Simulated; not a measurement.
# Tl2Si2Se4, a composed functional: a self-consistent calculation at fixed positions

Program: an electronic-structure code (development build), plane waves with its own PAW datasets. The cell is a known structure type with other elements put in, at an estimated volume. It was generated, and needn't be a real material.

## Input

Lengths are in Å, energies in eV and positions fractional. Keys for the starting density, mixing and convergence are left out.

```yaml
crystal:
  lattice:
    - [0.0, 0.0, 6.328479]
    - [3.970956, -3.970956, 3.16424]
    - [3.970956, 3.970956, -3.16424]
  atoms:
    - { symbol: Tl, position: [0.25, 0.0, 0.0] }
    - { symbol: Tl, position: [0.75, 0.0, 0.0] }
    - { symbol: Si, position: [0.75, 0.5, 0.5] }
    - { symbol: Si, position: [0.25, 0.5, 0.5] }
    - { symbol: Se, position: [0.657, 0.5, 0.814] }
    - { symbol: Se, position: [0.157, 0.186, 0.5] }
    - { symbol: Se, position: [0.343, 0.5, 0.186] }
    - { symbol: Se, position: [0.843, 0.814, 0.5] }
kpoints:
  mp_grid: { grid: [3, 2, 2], shift: [0, 0, 0] }
magnetization:
  spin_polarized: false
scf:
  occupations: { method: gaussian, width: 0.0209 }
hamiltonian:
  pseudopotentials: { kind: paw }
  xc: { preset: r2scan0, exx: 0.331 }
basis:
  ecutwfc: 500
```

## Result

The hybrid ran on the mesh above. Its free energy and density were then corrected to a 4×3×3 mesh, by adding the change that an r2SCAN run showed between the two meshes.

- Free energy: -46098.3311 eV per cell, -5762.2914 eV per atom (its zero depends on the PAW datasets)
- Valence electrons: 98
- k-points at the start of the run: 6
- Spin: not polarised

Electrons near each atom are the smooth valence density's integral over a sphere (radii in Å: Tl 1.40, Si 1.40, Se 1.40). The spheres may overlap, only waves up to 11 Å⁻¹ are summed, and the values aren't ionic charges.

| Atom | Electrons |
|---|---|
| Tl 1 | 11.20 |
| Tl 2 | 11.20 |
| Si 3 | 3.43 |
| Si 4 | 3.43 |
| Se 5 | 15.12 |
| Se 6 | 15.12 |
| Se 7 | 15.12 |
| Se 8 | 15.12 |

Long-wave Fourier components of the smooth valence density, as its integral over the cell times exp(-iG·r), in electrons:

| h k l | d, Å | Re | Im |
|---|---|---|---|
| 0 0 1 | 5.616 | -1.34 | 0.00 |
| 0 1 0 | 5.616 | -1.34 | 0.00 |
| 0 1 1 | 3.971 | 1.53 | 0.00 |
| 0 1 -1 | 3.971 | 1.53 | 0.00 |
| 2 1 -1 | 3.164 | 28.5 | 0.00 |
| 1 0 -2 | 3.097 | 34.1 | 0.00 |
| 1 0 1 | 3.097 | -34.1 | 0.00 |
| 1 1 1 | 3.097 | 34.1 | 0.00 |
| 1 1 -2 | 3.097 | -34.1 | 0.00 |
| 1 2 0 | 3.097 | -34.1 | 0.00 |
| 1 2 -1 | 3.097 | 34.1 | 0.00 |
| 1 -1 0 | 3.097 | 34.1 | 0.00 |
| 1 -1 -1 | 3.097 | -34.1 | 0.00 |
| 0 0 2 | 2.808 | 20.7 | 0.00 |

This state isn't known to be the ground state.
